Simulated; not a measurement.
# H4La, a composed functional: a self-consistent calculation at fixed positions

Program: an electronic-structure code (development build), plane waves with its own PAW datasets. The cell is a crystal's, with a point defect. It was generated, and needn't be a real material.

## Input

Lengths are in Å, energies in eV and positions fractional. Keys for the starting density, mixing and convergence are left out.

```yaml
crystal:
  lattice:
    - [-2.755346, -0.029446, 2.700739]
    - [2.756025, -0.04469, 2.701418]
    - [-0.015244, 5.537714, -0.074136]
  atoms:
    - { symbol: H, position: [0.007423, 0.500533, 0.251779] }
    - { symbol: H, position: [0.492944, 0.999915, 0.750516] }
    - { symbol: H, position: [0.98044, 0.516963, 0.762568] }
    - { symbol: H, position: [0.490462, 0.9942, 0.24097] }
    - { symbol: La, position: [0.015251, 0.019113, 0.997474] }
kpoints:
  mp_grid: { grid: [5, 5, 3], shift: [0.0, 0.5, 0.5] }
magnetization:
  spin_polarized: false
scf:
  occupations: { method: fermi_dirac }
  lower_state_search: "off"
hamiltonian:
  pseudopotentials: { kind: paw }
  xc: { exchange: { b88: 0.55, rpw86: 0.45 }, correlation: lda }
basis:
  ecutwfc: 420
```

## Result

- Free energy: -6419.5978 eV per cell, -1283.9196 eV per atom (its zero depends on the PAW datasets)
- Energy extrapolated to zero smearing: -6419.5535 eV per cell
- Valence electrons: 15
- k-points at the start of the run: 38
- Spin: not polarised

Electrons near each atom are the smooth valence density's integral over a sphere (radii in Å: H 0.66, La 1.40). The spheres may overlap, only waves up to 11 Å⁻¹ are summed, and the values aren't ionic charges.

| Atom | Electrons |
|---|---|
| H 1 | 0.63 |
| H 2 | 0.64 |
| H 3 | 0.65 |
| H 4 | 0.64 |
| La 5 | 8.15 |

Long-wave Fourier components of the smooth valence density, as its integral over the cell times exp(-iG·r), in electrons:

| h k l | d, Å | Re | Im |
|---|---|---|---|
| 0 0 1 | 5.536 | 7.72 | 0.12 |
| 0 1 0 | 3.858 | 5.57 | -0.53 |
| 1 0 0 | 3.857 | 5.56 | -0.55 |
| 0 1 -1 | 3.200 | 4.58 | -0.60 |
| 1 0 -1 | 3.188 | 4.69 | -0.48 |
| 1 0 1 | 3.142 | 4.31 | -0.34 |
| 0 1 1 | 3.131 | 4.36 | -0.44 |
| 0 0 2 | 2.768 | 0.64 | 0.17 |
| 1 -1 0 | 2.756 | 0.48 | -0.10 |
| 1 1 0 | 2.700 | 0.32 | -0.79 |
| 1 -1 1 | 2.472 | 2.74 | 0.10 |
| 1 -1 -1 | 2.462 | 2.33 | 0.00 |
| 1 1 -1 | 2.453 | 2.43 | -0.62 |
| 1 1 1 | 2.401 | 2.31 | -0.54 |

This state isn't known to be the ground state.
